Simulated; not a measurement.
# Pr2S4Rb2, PBE: a self-consistent calculation at fixed positions

Program: an electronic-structure code (development build), plane waves with its own PAW datasets. The cell is strained, with displaced atoms. It was generated, and needn't be a real material.

## Input

Lengths are in Å, energies in eV and positions fractional. Keys for the starting density, mixing and convergence are left out.

```yaml
crystal:
  lattice:
    - [6.204296, 3.655094, -0.100888]
    - [-2.017789, 3.567956, -0.018197]
    - [-2.117704, 1.09364, 7.278327]
  atoms:
    - { symbol: Pr, position: [0.237189, 0.255211, 0.490456] }
    - { symbol: Pr, position: [0.748794, 0.775803, 0.507554] }
    - { symbol: S, position: [0.121164, 0.649358, 0.702628] }
    - { symbol: S, position: [0.616895, 0.151058, 0.692972] }
    - { symbol: S, position: [0.386849, 0.8588, 0.294724] }
    - { symbol: S, position: [0.870175, 0.338125, 0.302912] }
    - { symbol: Rb, position: [0.015862, 0.983616, 0.991445] }
    - { symbol: Rb, position: [0.508837, 0.510462, 0.989579] }
kpoints:
  mp_grid: { grid: [3, 5, 3], shift: [0.5, 0.5, 0.0] }
magnetization:
  spin_polarized: false
scf:
  occupations: { method: fermi_dirac }
  lower_state_search: "off"
hamiltonian:
  pseudopotentials: { kind: paw }
  xc: pbe
basis:
  ecutwfc: 420
```

## Result

- Free energy: -24024.9844 eV per cell, -3003.1231 eV per atom (its zero depends on the PAW datasets)
- Energy extrapolated to zero smearing: -24024.4956 eV per cell
- Valence electrons: 68
- k-points at the start of the run: 23
- Spin: not polarised

Electrons near each atom are the smooth valence density's integral over a sphere (radii in Å: Pr 1.40, S 1.32, Rb 1.40). The spheres may overlap, only waves up to 11 Å⁻¹ are summed, and the values aren't ionic charges.

| Atom | Electrons |
|---|---|
| Pr 1 | 10.43 |
| Pr 2 | 10.49 |
| S 3 | 5.42 |
| S 4 | 5.44 |
| S 5 | 5.39 |
| S 6 | 5.42 |
| Rb 7 | 7.51 |
| Rb 8 | 7.51 |

Long-wave Fourier components of the smooth valence density, as its integral over the cell times exp(-iG·r), in electrons:

| h k l | d, Å | Re | Im |
|---|---|---|---|
| 0 0 1 | 7.268 | -13.3 | 0.69 |
| 1 0 0 | 7.069 | 0.26 | 0.00 |
| 1 0 -1 | 5.630 | 0.00 | -1.05 |
| 1 0 1 | 4.646 | -1.03 | -0.48 |
| 0 1 0 | 3.953 | 1.39 | 0.53 |
| 0 1 1 | 3.936 | -2.30 | 0.95 |
| 0 0 2 | 3.634 | 12.9 | 1.15 |
| 1 1 0 | 3.553 | -1.71 | 0.22 |
| 2 0 0 | 3.535 | -2.80 | -2.79 |
| 1 0 -2 | 3.515 | -0.62 | -0.31 |
| 1 -1 -1 | 3.493 | -1.79 | -3.37 |
| 2 0 -1 | 3.447 | 10.0 | -1.03 |
| 1 1 1 | 3.387 | 9.77 | -0.91 |
| 1 -1 0 | 3.356 | 9.65 | 0.90 |

This state isn't known to be the ground state.
